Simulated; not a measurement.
# B2W4, RPBE: a self-consistent calculation at fixed positions

Program: an electronic-structure code (development build), plane waves with its own PAW datasets. The cell matches entry 1511333 of the Crystallography Open Database, at 0.997 times its volume per atom.

## Input

Lengths are in Å, energies in eV and positions fractional. Keys for the starting density, mixing and convergence are left out.

```yaml
crystal:
  lattice:
    - [-2.78092586, 2.78092586, 2.3693808]
    - [2.78092586, -2.78092586, 2.3693808]
    - [2.78092586, 2.78092586, -2.3693808]
  atoms:
    - { symbol: B, position: [0.25, 0.25, 0.0] }
    - { symbol: B, position: [0.75, 0.75, 0.0] }
    - { symbol: W, position: [0.6692, 0.1692, 0.8384] }
    - { symbol: W, position: [0.1692, 0.3308, 0.5] }
    - { symbol: W, position: [0.3308, 0.8308, 0.1616] }
    - { symbol: W, position: [0.8308, 0.6692, 0.5] }
kpoints:
  mp_grid: { grid: [5, 5, 5], shift: [0.0, 0.0, 0.0] }
magnetization:
  spin_polarized: false
scf:
  occupations: { method: fermi_dirac }
  lower_state_search: "off"
hamiltonian:
  pseudopotentials: { kind: paw }
  xc: rpbe
basis:
  ecutwfc: 420
```

## Result

- Free energy: -41905.8036 eV per cell, -6984.3006 eV per atom (its zero depends on the PAW datasets)
- Energy extrapolated to zero smearing: -41905.7527 eV per cell
- Valence electrons: 62
- k-points at the start of the run: 18
- Spin: not polarised

Electrons near each atom are the smooth valence density's integral over a sphere (radii in Å: B 1.15, W 1.40). The spheres may overlap, only waves up to 11 Å⁻¹ are summed, and the values aren't ionic charges.

| Atom | Electrons |
|---|---|
| B 1 | 3.12 |
| B 2 | 3.12 |
| W 3 | 12.80 |
| W 4 | 12.80 |
| W 5 | 12.80 |
| W 6 | 12.80 |

Long-wave Fourier components of the smooth valence density, as its integral over the cell times exp(-iG·r), in electrons:

| h k l | d, Å | Re | Im |
|---|---|---|---|
| 0 0 1 | 3.933 | -5.20 | 0.00 |
| 1 -1 0 | 3.933 | -5.20 | 0.00 |
| 1 -1 1 | 2.781 | -11.7 | 0.00 |
| 1 -1 -1 | 2.781 | -11.7 | 0.00 |
| 1 1 -1 | 2.369 | 19.4 | 0.00 |
| 2 -1 -1 | 2.202 | -13.8 | 0.00 |
| 0 1 1 | 2.202 | 13.8 | 0.00 |
| 0 1 -2 | 2.202 | -13.8 | 0.00 |
| 1 0 1 | 2.202 | -13.8 | 0.00 |
| 1 0 -2 | 2.202 | 13.8 | 0.00 |
| 1 -2 0 | 2.202 | -13.8 | 0.00 |
| 1 -2 1 | 2.202 | 13.8 | 0.00 |
| 2 -1 0 | 2.202 | 13.8 | 0.00 |
| 0 2 -1 | 2.030 | -4.92 | 0.00 |

This state isn't known to be the ground state.
